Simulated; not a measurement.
# Rb3Cl6Sc, PBE: a self-consistent calculation at fixed positions

Program: an electronic-structure code (development build), plane waves with its own PAW datasets. The cell matches entry 7700433 of the Crystallography Open Database, at 0.993 times its volume per atom.

## Input

Lengths are in Å, energies in eV and positions fractional. Keys for the starting density, mixing and convergence are left out.

```yaml
crystal:
  lattice:
    - [0.0, 5.331678, 5.331678]
    - [5.331678, 0.0, 5.331678]
    - [5.331678, 5.331678, 0.0]
  atoms:
    - { symbol: Rb, position: [0.25, 0.25, 0.25] }
    - { symbol: Rb, position: [0.75, 0.75, 0.75] }
    - { symbol: Rb, position: [0.5, 0.5, 0.5] }
    - { symbol: Cl, position: [0.2299, 0.7701, 0.7701] }
    - { symbol: Cl, position: [0.7701, 0.2299, 0.7701] }
    - { symbol: Cl, position: [0.7701, 0.2299, 0.2299] }
    - { symbol: Cl, position: [0.2299, 0.7701, 0.2299] }
    - { symbol: Cl, position: [0.7701, 0.7701, 0.2299] }
    - { symbol: Cl, position: [0.2299, 0.2299, 0.7701] }
    - { symbol: Sc, position: [0.0, 0.0, 0.0] }
kpoints:
  mp_grid: { grid: [3, 3, 3], shift: [0.0, 0.0, 0.0] }
magnetization:
  spin_polarized: false
scf:
  occupations: { method: fermi_dirac }
  lower_state_search: "off"
hamiltonian:
  pseudopotentials: { kind: paw }
  xc: pbe
basis:
  ecutwfc: 420
```

## Result

- Free energy: -18434.8049 eV per cell, -1843.4805 eV per atom (its zero depends on the PAW datasets)
- Energy extrapolated to zero smearing: -18434.8049 eV per cell
- Valence electrons: 80
- k-points at the start of the run: 4
- Spin: not polarised

Electrons near each atom are the smooth valence density's integral over a sphere (radii in Å: Rb 1.40, Cl 1.28, Sc 1.40). The spheres may overlap, only waves up to 11 Å⁻¹ are summed, and the values aren't ionic charges.

| Atom | Electrons |
|---|---|
| Rb 1 | 7.42 |
| Rb 2 | 7.42 |
| Rb 3 | 7.58 |
| Cl 4 | 6.27 |
| Cl 5 | 6.27 |
| Cl 6 | 6.27 |
| Cl 7 | 6.27 |
| Cl 8 | 6.27 |
| Cl 9 | 6.27 |
| Sc 10 | 9.69 |

Long-wave Fourier components of the smooth valence density, as its integral over the cell times exp(-iG·r), in electrons:

| h k l | d, Å | Re | Im |
|---|---|---|---|
| 0 0 1 | 6.157 | 6.57 | 0.00 |
| 0 1 0 | 6.157 | 6.57 | 0.00 |
| 1 0 0 | 6.157 | 6.57 | 0.00 |
| 1 1 1 | 6.157 | 6.57 | 0.00 |
| 0 1 1 | 5.332 | 14.0 | 0.00 |
| 1 0 1 | 5.332 | 14.0 | 0.00 |
| 1 1 0 | 5.332 | 14.0 | 0.00 |
| 1 2 1 | 3.770 | 14.6 | 0.00 |
| 2 1 1 | 3.770 | 14.6 | 0.00 |
| 0 1 -1 | 3.770 | 14.6 | 0.00 |
| 1 0 -1 | 3.770 | 14.6 | 0.00 |
| 1 1 2 | 3.770 | 14.6 | 0.00 |
| 1 -1 0 | 3.770 | 14.6 | 0.00 |
| 0 1 2 | 3.215 | 1.08 | 0.00 |

This state isn't known to be the ground state.
